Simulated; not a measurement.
# Se2FH3, PBE: a self-consistent calculation at fixed positions

Program: an electronic-structure code (development build), plane waves with its own PAW datasets. The cell is a crystal's, with a point defect. It was generated, and needn't be a real material.

## Input

Lengths are in Å, energies in eV and positions fractional. Keys for the starting density, mixing and convergence are left out.

```yaml
crystal:
  lattice:
    - [-2.95436, 5.936333, 2.975742]
    - [2.965485, -0.005964, 2.998795]
    - [2.958725, 2.969951, 0.000796]
  atoms:
    - { symbol: Se, position: [0.006118, 0.004121, 0.972678] }
    - { symbol: Se, position: [0.557672, 0.517268, 0.007194] }
    - { symbol: F, position: [0.126789, 0.375154, 0.253976] }
    - { symbol: H, position: [0.626436, 0.902271, 0.240666] }
    - { symbol: H, position: [0.358029, 0.126703, 0.726875] }
    - { symbol: H, position: [0.87488, 0.644075, 0.768122] }
kpoints:
  mp_grid: { grid: [3, 5, 5], shift: [0.5, 0.0, 0.0] }
magnetization:
  spin_polarized: false
scf:
  occupations: { method: fermi_dirac }
  lower_state_search: "off"
hamiltonian:
  pseudopotentials: { kind: paw }
  xc: pbe
basis:
  ecutwfc: 420
```

## Result

- Free energy: -11786.4458 eV per cell, -1964.4076 eV per atom (its zero depends on the PAW datasets)
- Energy extrapolated to zero smearing: -11786.3732 eV per cell
- Valence electrons: 42
- k-points at the start of the run: 38
- Spin: not polarised

Electrons near each atom are the smooth valence density's integral over a sphere (radii in Å: Se 1.40, F 0.96, H 0.66). The spheres may overlap, only waves up to 11 Å⁻¹ are summed, and the values aren't ionic charges.

| Atom | Electrons |
|---|---|
| Se 1 | 14.36 |
| Se 2 | 14.51 |
| F 3 | 6.51 |
| H 4 | 0.42 |
| H 5 | 0.41 |
| H 6 | 0.45 |

Long-wave Fourier components of the smooth valence density, as its integral over the cell times exp(-iG·r), in electrons:

| h k l | d, Å | Re | Im |
|---|---|---|---|
| 1 0 0 | 6.852 | 5.01 | 0.36 |
| 0 1 0 | 3.611 | -3.58 | -2.75 |
| 1 0 1 | 3.586 | -2.86 | 2.98 |
| 0 1 1 | 3.576 | -3.90 | 7.49 |
| 1 -1 0 | 3.443 | 23.0 | 2.08 |
| 1 1 1 | 3.434 | 21.9 | 0.68 |
| 0 0 1 | 3.433 | 22.9 | -3.72 |
| 2 0 0 | 3.426 | 19.8 | -13.8 |
| 1 1 0 | 2.993 | 13.2 | -5.42 |
| 2 0 1 | 2.970 | 11.2 | -6.38 |
| 1 -1 -1 | 2.959 | 13.8 | -4.47 |
| 2 1 1 | 2.732 | 6.77 | 11.4 |
| 1 0 -1 | 2.727 | 3.55 | 4.49 |
| 2 -1 0 | 2.726 | 5.19 | 8.43 |

This state isn't known to be the ground state.
